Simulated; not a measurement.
# MnO2Ag2, ωPBEh: a self-consistent calculation at fixed positions

Program: an electronic-structure code (development build), plane waves with its own PAW datasets. The cell is a known structure type with other elements put in, at an estimated volume. It was generated, and needn't be a real material.

## Input

Lengths are in Å, energies in eV and positions fractional. Keys for the starting density, mixing and convergence are left out.

```yaml
crystal:
  lattice:
    - [0.0, 3.027343, 0.0]
    - [4.584471, 0.0, 0.0]
    - [2.292236, 1.513671, -4.980607]
  atoms:
    - { symbol: Mn, position: [0.0, 0.0, 0.0], spin: 4.5 }
    - { symbol: O, position: [0.3627, 0.8627, 0.2746] }
    - { symbol: O, position: [0.6373, 0.1373, 0.7254] }
    - { symbol: Ag, position: [0.35758, 0.35758, 0.28484] }
    - { symbol: Ag, position: [0.64242, 0.64242, 0.71516] }
kpoints:
  mp_grid: { grid: [4, 3, 2], shift: [0, 0, 0] }
magnetization:
  spin_polarized: true
scf:
  occupations: { method: gaussian, width: 0.1116 }
hamiltonian:
  pseudopotentials: { kind: paw }
  xc: wpbeh
basis:
  ecutwfc: 420
```

## Result

The hybrid ran on the mesh above. Its free energy and density were then corrected to a 6×4×4 mesh, by adding the change that a PBE run showed between the two meshes.

- Free energy: -20214.5319 eV per cell, -4042.9064 eV per atom (its zero depends on the PAW datasets)
- Valence electrons: 65
- Spin: collinear
- Total spin moment of the cell: about 4.7 μB

Electrons near each atom are the smooth valence density's integral over a sphere (radii in Å: Mn 1.40, O 0.95, Ag 1.40). The spheres may overlap, only waves up to 11 Å⁻¹ are summed, and the values aren't ionic charges. The spin moments are the program's own, from other spheres that don't overlap.

| Atom | Electrons | Spin moment, μB |
|---|---|---|
| Mn 1 | 14.43 | 3.83 |
| O 2 | 5.64 | 0.02 |
| O 3 | 5.64 | 0.02 |
| Ag 4 | 17.99 | 0.03 |
| Ag 5 | 17.99 | 0.03 |

Long-wave Fourier components of the smooth valence density, as its integral over the cell times exp(-iG·r), in electrons:

| h k l | d, Å | Re | Im |
|---|---|---|---|
| 0 0 1 | 4.981 | 4.05 | 0.00 |
| 0 1 1 | 4.165 | -0.18 | 0.00 |
| 0 1 0 | 4.165 | -0.18 | 0.00 |
| 1 0 0 | 2.897 | -11.1 | 0.00 |
| 1 0 1 | 2.897 | -11.1 | 0.00 |
| 0 1 2 | 2.689 | 23.4 | 0.00 |
| 0 1 -1 | 2.689 | 23.4 | 0.00 |
| 1 1 1 | 2.526 | 23.3 | 0.00 |
| 1 -1 0 | 2.526 | 23.3 | 0.00 |
| 0 0 2 | 2.490 | -17.9 | 0.00 |
| 0 2 1 | 2.292 | 35.9 | 0.00 |
| 1 1 0 | 2.253 | 5.28 | 0.00 |
| 1 1 2 | 2.253 | 5.28 | 0.00 |
| 1 -1 1 | 2.253 | 5.28 | 0.00 |

This state isn't known to be the ground state.
